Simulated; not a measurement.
# KAs2Ni2O8, PBE: a self-consistent calculation at fixed positions

Program: an electronic-structure code (development build), plane waves with its own PAW datasets. The cell is a known structure type with other elements put in, at an estimated volume. It was generated, and needn't be a real material.

## Input

Lengths are in Å, energies in eV and positions fractional. Keys for the starting density, mixing and convergence are left out.

```yaml
crystal:
  lattice:
    - [4.920621, 0.0, 0.0]
    - [-2.460311, 4.261387, 0.0]
    - [-2.460311, 1.420462, 7.831201]
  atoms:
    - { symbol: K, position: [0.0, 0.0, 0.0] }
    - { symbol: As, position: [0.427, 0.573, 0.281] }
    - { symbol: As, position: [0.573, 0.427, 0.719] }
    - { symbol: Ni, position: [0.167, 0.833, 0.501] }
    - { symbol: Ni, position: [0.833, 0.167, 0.499] }
    - { symbol: O, position: [0.355, 0.645, 0.065] }
    - { symbol: O, position: [0.645, 0.355, 0.935] }
    - { symbol: O, position: [0.441, 0.215, 0.339] }
    - { symbol: O, position: [0.785, 0.887, 0.339] }
    - { symbol: O, position: [0.113, 0.559, 0.339] }
    - { symbol: O, position: [0.559, 0.785, 0.661] }
    - { symbol: O, position: [0.215, 0.113, 0.661] }
    - { symbol: O, position: [0.887, 0.441, 0.661] }
kpoints:
  mp_grid: { grid: [4, 4, 3], shift: [0.0, 0.0, 0.5] }
magnetization:
  spin_polarized: false
scf:
  occupations: { method: fermi_dirac, width: 0.1399 }
  lower_state_search: "off"
hamiltonian:
  pseudopotentials: { kind: paw }
  xc: pbe
basis:
  ecutwfc: 420
```

## Result

- Free energy: -27462.4623 eV per cell, -2112.4971 eV per atom (its zero depends on the PAW datasets)
- Energy extrapolated to zero smearing: -27462.1401 eV per cell
- Valence electrons: 123
- k-points at the start of the run: 26
- Spin: not polarised

Electrons near each atom are the smooth valence density's integral over a sphere (radii in Å: K 1.40, As 1.40, Ni 1.38, O 0.95). The spheres may overlap, only waves up to 11 Å⁻¹ are summed, and the values aren't ionic charges.

| Atom | Electrons |
|---|---|
| K 1 | 7.82 |
| As 2 | 16.56 |
| As 3 | 16.56 |
| Ni 4 | 17.70 |
| Ni 5 | 17.70 |
| O 6 | 5.67 |
| O 7 | 5.67 |
| O 8 | 5.74 |
| O 9 | 5.74 |
| O 10 | 5.74 |
| O 11 | 5.74 |
| O 12 | 5.74 |
| O 13 | 5.74 |

Long-wave Fourier components of the smooth valence density, as its integral over the cell times exp(-iG·r), in electrons:

| h k l | d, Å | Re | Im |
|---|---|---|---|
| 0 0 1 | 7.831 | -38.9 | 0.00 |
| 0 1 0 | 4.193 | -5.21 | 0.00 |
| 1 0 0 | 4.193 | -5.21 | 0.00 |
| 1 -1 -1 | 4.193 | -5.21 | 0.00 |
| 0 1 1 | 4.006 | 2.43 | 0.00 |
| 1 0 -1 | 4.006 | 2.43 | 0.00 |
| 1 -1 0 | 4.006 | 2.43 | 0.00 |
| 0 0 2 | 3.916 | 8.97 | 0.00 |
| 0 1 -1 | 3.449 | -23.0 | 0.00 |
| 1 0 1 | 3.449 | -23.0 | 0.00 |
| 1 -1 -2 | 3.449 | -23.0 | 0.00 |
| 0 1 2 | 3.157 | 33.6 | 0.00 |
| 1 0 -2 | 3.157 | 33.6 | 0.00 |
| 1 -1 1 | 3.157 | 33.6 | 0.00 |

This state isn't known to be the ground state.
